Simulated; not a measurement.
# N2H4, revPBE: a self-consistent calculation at fixed positions

Program: an electronic-structure code (development build), plane waves with its own PAW datasets. The system is an isolated atom, molecule or cluster in a periodic box.

## Input

Lengths are in Å, energies in eV and positions fractional. Keys for the starting density, mixing and convergence are left out.

```yaml
crystal:
  lattice:
    - [9.085672, 0.0, 0.0]
    - [0.0, 9.815836, 0.0]
    - [0.0, 0.0, 10.105129]
  atoms:
    - { symbol: "N", position: [0.467267605, 0.428407269, 0.474894834] }
    - { symbol: "N", position: [0.470331137, 0.559939467, 0.50296344] }
    - { symbol: H, position: [0.569060269, 0.398883721, 0.465997943] }
    - { symbol: H, position: [0.430939731, 0.434216633, 0.387464333] }
    - { symbol: H, position: [0.549444089, 0.601116279, 0.448965211] }
    - { symbol: H, position: [0.517072309, 0.562489538, 0.612535667] }
kpoints:
  mp_grid: { grid: [1, 1, 1], shift: [0.0, 0.0, 0.0] }
magnetization:
  spin_polarized: false
scf:
  occupations: { method: gaussian, width: 0.0121 }
  lower_state_search: "off"
hamiltonian:
  pseudopotentials: { kind: paw }
  xc: revpbe
basis:
  ecutwfc: 420
```

## Result

- Free energy: -833.0522 eV per cell, -138.8420 eV per atom (its zero depends on the PAW datasets)
- Energy extrapolated to zero smearing: -833.0522 eV per cell
- Valence electrons: 14
- k-points at the start of the run: 1
- Spin: not polarised

Electrons near each atom are the smooth valence density's integral over a sphere (radii in Å: N 1.02, H 0.66). The spheres may overlap, only waves up to 11 Å⁻¹ are summed, and the values aren't ionic charges.

| Atom | Electrons |
|---|---|
| N 1 | 5.85 |
| N 2 | 5.60 |
| H 3 | 1.08 |
| H 4 | 1.14 |
| H 5 | 1.05 |
| H 6 | 0.74 |

Long-wave Fourier components of the smooth valence density, as its integral over the cell times exp(-iG·r), in electrons:

| h k l | d, Å | Re | Im |
|---|---|---|---|
| 0 0 1 | 10.105 | -13.0 | -1.06 |
| 0 1 0 | 9.816 | -12.0 | -0.35 |
| 1 0 0 | 9.086 | -12.9 | -1.75 |
| 0 1 1 | 7.041 | 10.4 | 1.21 |
| 0 1 -1 | 7.041 | 11.8 | -0.57 |
| 1 0 1 | 6.756 | 11.7 | 2.58 |
| 1 0 -1 | 6.756 | 12.2 | 0.68 |
| 1 1 0 | 6.668 | 10.9 | 1.83 |
| 1 -1 0 | 6.668 | 11.3 | 1.25 |
| 1 1 1 | 5.565 | -9.28 | -2.38 |
| 1 1 -1 | 5.565 | -11.0 | -1.04 |
| 1 -1 1 | 5.565 | -10.9 | -2.08 |
| 1 -1 -1 | 5.565 | -10.0 | -0.26 |
| 0 0 2 | 5.053 | 10.4 | 1.88 |

This state isn't known to be the ground state.
